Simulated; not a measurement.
# Sb4B2K6, r2SCAN: a self-consistent calculation at fixed positions

Program: an electronic-structure code (development build), plane waves with its own PAW datasets. The cell is a known structure type with other elements put in, then strained and with its atoms displaced. It was generated, and needn't be a real material.

## Input

Lengths are in Å, energies in eV and positions fractional. Keys for the starting density, mixing and convergence are left out.

```yaml
crystal:
  lattice:
    - [5.165201, 4.583134, 0.034034]
    - [4.906287, -4.315197, -0.014023]
    - [3.558054, 0.049325, -8.384228]
  atoms:
    - { symbol: Sb, position: [0.114098, 0.637672, 0.631775] }
    - { symbol: Sb, position: [0.332734, 0.915965, 0.866686] }
    - { symbol: Sb, position: [0.911143, 0.35711, 0.354991] }
    - { symbol: Sb, position: [0.671093, 0.090532, 0.136156] }
    - { symbol: B, position: [0.225421, 0.813637, 0.748116] }
    - { symbol: B, position: [0.762495, 0.227711, 0.255805] }
    - { symbol: K, position: [0.16718, 0.875968, 0.248968] }
    - { symbol: K, position: [0.842522, 0.146372, 0.740448] }
    - { symbol: K, position: [0.335544, 0.248934, 0.513343] }
    - { symbol: K, position: [0.763236, 0.644795, 0.984192] }
    - { symbol: K, position: [0.645408, 0.764141, 0.496018] }
    - { symbol: K, position: [0.212162, 0.336494, 0.032094] }
kpoints:
  mp_grid: { grid: [3, 3, 2], shift: [0.5, 0.0, 0.5] }
magnetization:
  spin_polarized: false
scf:
  occupations: { method: fermi_dirac }
  lower_state_search: "off"
hamiltonian:
  pseudopotentials: { kind: paw }
  xc: r2scan
basis:
  ecutwfc: 500
```

## Result

- Free energy: -35565.3276 eV per cell, -2963.7773 eV per atom (its zero depends on the PAW datasets)
- Energy extrapolated to zero smearing: -35565.3275 eV per cell
- Valence electrons: 120
- k-points at the start of the run: 9
- Spin: not polarised

Electrons near each atom are the smooth valence density's integral over a sphere (radii in Å: Sb 1.40, B 1.15, K 1.40). The spheres may overlap, only waves up to 11 Å⁻¹ are summed, and the values aren't ionic charges.

| Atom | Electrons |
|---|---|
| Sb 1 | 13.33 |
| Sb 2 | 13.65 |
| Sb 3 | 13.48 |
| Sb 4 | 13.54 |
| B 5 | 3.14 |
| B 6 | 3.15 |
| K 7 | 7.87 |
| K 8 | 7.86 |
| K 9 | 7.88 |
| K 10 | 7.85 |
| K 11 | 7.86 |
| K 12 | 7.88 |

Long-wave Fourier components of the smooth valence density, as its integral over the cell times exp(-iG·r), in electrons:

| h k l | d, Å | Re | Im |
|---|---|---|---|
| 0 0 1 | 8.391 | -0.30 | -1.28 |
| 1 0 0 | 6.600 | 11.0 | -2.09 |
| 0 1 0 | 6.244 | 9.19 | -2.14 |
| 1 0 1 | 6.036 | 8.31 | 0.28 |
| 0 1 1 | 5.816 | -4.05 | -0.30 |
| 1 1 1 | 4.952 | -1.17 | -1.37 |
| 1 1 0 | 4.634 | -6.37 | -3.53 |
| 1 0 -1 | 4.619 | -28.3 | 3.05 |
| 0 1 -1 | 4.466 | 32.5 | -0.92 |
| 1 -1 0 | 4.444 | -30.5 | 2.38 |
| 0 0 2 | 4.196 | 1.59 | -2.99 |
| 1 0 2 | 4.071 | -12.0 | -0.85 |
| 0 1 2 | 4.020 | -14.7 | 3.09 |
| 1 1 2 | 3.972 | 8.78 | 0.31 |

This state isn't known to be the ground state.
